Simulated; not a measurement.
# Yb2Pt6, r2SCAN: a self-consistent calculation at fixed positions

Program: an electronic-structure code (development build), plane waves with its own PAW datasets. The cell is strained, with displaced atoms. It was generated, and needn't be a real material.

## Input

Lengths are in Å, energies in eV and positions fractional. Keys for the starting density, mixing and convergence are left out.

```yaml
crystal:
  lattice:
    - [4.046228, -0.020509, -4.052941]
    - [0.008488, 4.040106, 0.028997]
    - [4.091591, 0.037485, 4.098304]
  atoms:
    - { symbol: Yb, position: [0.996313, 0.027741, 0.024698] }
    - { symbol: Yb, position: [0.510568, 0.993516, 0.511447] }
    - { symbol: Pt, position: [0.253109, 0.481946, 0.719493] }
    - { symbol: Pt, position: [0.756659, 0.497027, 0.247906] }
    - { symbol: Pt, position: [0.035715, 0.973227, 0.519887] }
    - { symbol: Pt, position: [0.513557, 0.002748, 0.989467] }
    - { symbol: Pt, position: [0.238282, 0.49446, 0.257803] }
    - { symbol: Pt, position: [0.757352, 0.507876, 0.723506] }
kpoints:
  mp_grid: { grid: [3, 5, 3], shift: [0.5, 0.0, 0.0] }
magnetization:
  spin_polarized: true
scf:
  occupations: { method: fermi_dirac, width: 0.0418 }
hamiltonian:
  pseudopotentials: { kind: paw }
  xc: r2scan
basis:
  ecutwfc: 500
```

## Result

- Free energy: -102838.6446 eV per cell, -12854.8306 eV per atom (its zero depends on the PAW datasets)
- Energy extrapolated to zero smearing: -102838.6090 eV per cell
- Valence electrons: 156
- k-points at the start of the run: 23
- Spin: collinear
- Total spin moment of the cell: about 1.6 μB

Electrons near each atom are the smooth valence density's integral over a sphere (radii in Å: Yb 1.40, Pt 1.40). The spheres may overlap, only waves up to 11 Å⁻¹ are summed, and the values aren't ionic charges. The spin moments are the program's own, from other spheres that don't overlap.

| Atom | Electrons | Spin moment, μB |
|---|---|---|
| Yb 1 | 22.27 | 0.66 |
| Yb 2 | 22.34 | 0.68 |
| Pt 3 | 17.16 | 0.04 |
| Pt 4 | 17.09 | 0.03 |
| Pt 5 | 17.20 | 0.04 |
| Pt 6 | 17.01 | 0.04 |
| Pt 7 | 17.11 | 0.03 |
| Pt 8 | 17.10 | 0.03 |

Long-wave Fourier components of the smooth valence density, as the integral over the cell of the density times exp(-iG·r), in electrons:

| h k l | d, Å | Re | Im |
|---|---|---|---|
| 0 0 1 | 5.791 | -6.20 | 0.73 |
| 1 0 0 | 5.727 | 1.88 | -0.21 |
| 1 0 -1 | 4.075 | 10.8 | 9.32 |
| 1 0 1 | 4.069 | 11.3 | -0.30 |
| 0 1 0 | 4.040 | 10.6 | -2.10 |
| 0 1 1 | 3.334 | 3.80 | -4.37 |
| 1 -1 0 | 3.312 | -0.67 | 1.42 |
| 0 1 -1 | 3.293 | 5.07 | -6.96 |
| 1 1 0 | 3.290 | -3.94 | -1.70 |
| 0 0 2 | 2.895 | 11.0 | -15.1 |
| 1 -1 -1 | 2.890 | 10.0 | 5.84 |
| 1 1 1 | 2.873 | 10.7 | -5.56 |
| 2 0 0 | 2.863 | 9.82 | -6.94 |
| 1 -1 1 | 2.861 | 11.9 | 4.58 |

This state isn't known to be the ground state.
